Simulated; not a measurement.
# Dy2H6O6, r2SCAN: a self-consistent calculation at fixed positions

Program: an electronic-structure code (development build), plane waves with its own PAW datasets. The cell is strained, with displaced atoms. It was generated, and needn't be a real material.

## Input

Lengths are in Å, energies in eV and positions fractional. Keys for the starting density, mixing and convergence are left out.

```yaml
crystal:
  lattice:
    - [6.288283, -0.00891, -0.122927]
    - [-3.151857, 5.530998, -0.003082]
    - [-0.069951, -0.042411, 3.551427]
  atoms:
    - { symbol: Dy, position: [0.348293, 0.665769, 0.253713] }
    - { symbol: Dy, position: [0.658437, 0.315644, 0.731743] }
    - { symbol: H, position: [0.273849, 0.151352, 0.254496] }
    - { symbol: H, position: [0.170277, 0.317637, 0.696614] }
    - { symbol: H, position: [0.859877, 0.150028, 0.262169] }
    - { symbol: H, position: [0.737231, 0.871932, 0.742215] }
    - { symbol: H, position: [0.848481, 0.706422, 0.231237] }
    - { symbol: H, position: [0.135039, 0.853745, 0.769109] }
    - { symbol: O, position: [0.399001, 0.310273, 0.270943] }
    - { symbol: O, position: [0.105702, 0.393333, 0.763899] }
    - { symbol: O, position: [0.688763, 0.102466, 0.243344] }
    - { symbol: O, position: [0.619257, 0.694601, 0.7646] }
    - { symbol: O, position: [0.92449, 0.592432, 0.224213] }
    - { symbol: O, position: [0.291854, 0.910353, 0.720624] }
kpoints:
  mp_grid: { grid: [4, 3, 5], shift: [0.0, 0.0, 0.0] }
magnetization:
  spin_polarized: false
scf:
  occupations: { method: gaussian, width: 0.0347 }
  lower_state_search: standard
hamiltonian:
  pseudopotentials: { kind: paw }
  xc: r2scan
basis:
  ecutwfc: 500
```

## Result

- Free energy: -24744.1963 eV per cell, -1767.4426 eV per atom (its zero depends on the PAW datasets)
- Energy extrapolated to zero smearing: -24744.1743 eV per cell
- Valence electrons: 82
- k-points at the start of the run: 31
- Spin: not polarised

Electrons near each atom are the smooth valence density's integral over a sphere (radii in Å: Dy 1.40, H 0.66, O 0.95). The spheres may overlap, only waves up to 11 Å⁻¹ are summed, and the values aren't ionic charges.

| Atom | Electrons |
|---|---|
| Dy 1 | 17.71 |
| Dy 2 | 17.77 |
| H 3 | 1.18 |
| H 4 | 1.60 |
| H 5 | 1.07 |
| H 6 | 0.97 |
| H 7 | 0.88 |
| H 8 | 1.29 |
| O 9 | 5.96 |
| O 10 | 6.05 |
| O 11 | 5.92 |
| O 12 | 5.85 |
| O 13 | 5.80 |
| O 14 | 5.95 |

Long-wave Fourier components of the smooth valence density, as its integral over the cell times exp(-iG·r), in electrons:

| h k l | d, Å | Re | Im |
|---|---|---|---|
| 0 1 0 | 5.525 | -17.8 | -1.64 |
| 1 -1 0 | 5.471 | -17.8 | 0.54 |
| 1 0 0 | 5.455 | -20.0 | -0.31 |
| 0 0 1 | 3.549 | -1.77 | -0.06 |
| 1 -2 0 | 3.183 | 14.6 | -4.57 |
| 1 1 0 | 3.173 | 15.1 | 1.93 |
| 2 -1 0 | 3.142 | 14.6 | -2.66 |
| 1 0 -1 | 3.039 | 14.7 | -0.10 |
| 0 1 -1 | 3.019 | -13.9 | 0.07 |
| 1 -1 -1 | 3.008 | -13.2 | 1.39 |
| 0 1 1 | 2.954 | 12.5 | 3.63 |
| 1 -1 1 | 2.947 | 14.4 | 1.78 |
| 1 0 1 | 2.914 | -9.93 | 1.85 |
| 0 2 0 | 2.763 | -15.8 | -1.18 |

This state isn't known to be the ground state.
